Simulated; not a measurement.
# As2Ag2Mg2, a composed functional: a self-consistent calculation at fixed positions

Program: an electronic-structure code (development build), plane waves with its own PAW datasets. The cell is a known structure type with other elements put in, at an estimated volume. It was generated, and needn't be a real material.

## Input

Lengths are in Å, energies in eV and positions fractional. Keys for the starting density, mixing and convergence are left out.

```yaml
crystal:
  lattice:
    - [4.218157, 0.0, 0.0]
    - [0.0, 4.218157, 0.0]
    - [0.0, 0.0, 6.575114]
  atoms:
    - { symbol: As, position: [0.25, 0.25, 0.7292] }
    - { symbol: As, position: [0.75, 0.75, 0.2708] }
    - { symbol: Ag, position: [0.75, 0.25, 0.0] }
    - { symbol: Ag, position: [0.25, 0.75, 0.0] }
    - { symbol: Mg, position: [0.25, 0.25, 0.333] }
    - { symbol: Mg, position: [0.75, 0.75, 0.667] }
kpoints:
  mp_grid: { grid: [4, 4, 3], shift: [0.0, 0.0, 0.0] }
magnetization:
  spin_polarized: false
scf:
  occupations: { method: fermi_dirac }
  lower_state_search: "off"
hamiltonian:
  pseudopotentials: { kind: paw }
  xc: { exchange: rpw86, correlation: pbe }
basis:
  ecutwfc: 420
```

## Result

- Free energy: -28918.8465 eV per cell, -4819.8078 eV per atom (its zero depends on the PAW datasets)
- Energy extrapolated to zero smearing: -28918.8338 eV per cell
- Valence electrons: 88
- k-points at the start of the run: 12
- Spin: not polarised

Electrons near each atom are the smooth valence density's integral over a sphere (radii in Å: As 1.40, Ag 1.40, Mg 1.40). The spheres may overlap, only waves up to 11 Å⁻¹ are summed, and the values aren't ionic charges.

| Atom | Electrons |
|---|---|
| As 1 | 14.14 |
| As 2 | 14.14 |
| Ag 3 | 18.13 |
| Ag 4 | 18.13 |
| Mg 5 | 8.85 |
| Mg 6 | 8.85 |

Long-wave Fourier components of the smooth valence density, as the integral over the cell of the density times exp(-iG·r), in electrons:

| h k l | d, Å | Re | Im |
|---|---|---|---|
| 0 0 1 | 6.575 | 22.0 | 0.00 |
| 0 1 1 | 3.550 | 9.05 | 0.00 |
| 0 1 -1 | 3.550 | -9.05 | 0.00 |
| 1 0 1 | 3.550 | 9.05 | 0.00 |
| 1 0 -1 | 3.550 | -9.05 | 0.00 |
| 0 0 2 | 3.288 | -1.19 | 0.00 |
| 1 1 0 | 2.983 | -9.01 | 0.00 |
| 1 -1 0 | 2.983 | 9.01 | 0.00 |
| 1 1 1 | 2.716 | 32.6 | 0.00 |
| 1 1 -1 | 2.716 | 32.6 | 0.00 |
| 1 -1 1 | 2.716 | -32.6 | 0.00 |
| 1 -1 -1 | 2.716 | -32.6 | 0.00 |
| 0 1 2 | 2.593 | 6.60 | 0.00 |
| 0 1 -2 | 2.593 | -6.60 | 0.00 |

This state isn't known to be the ground state.
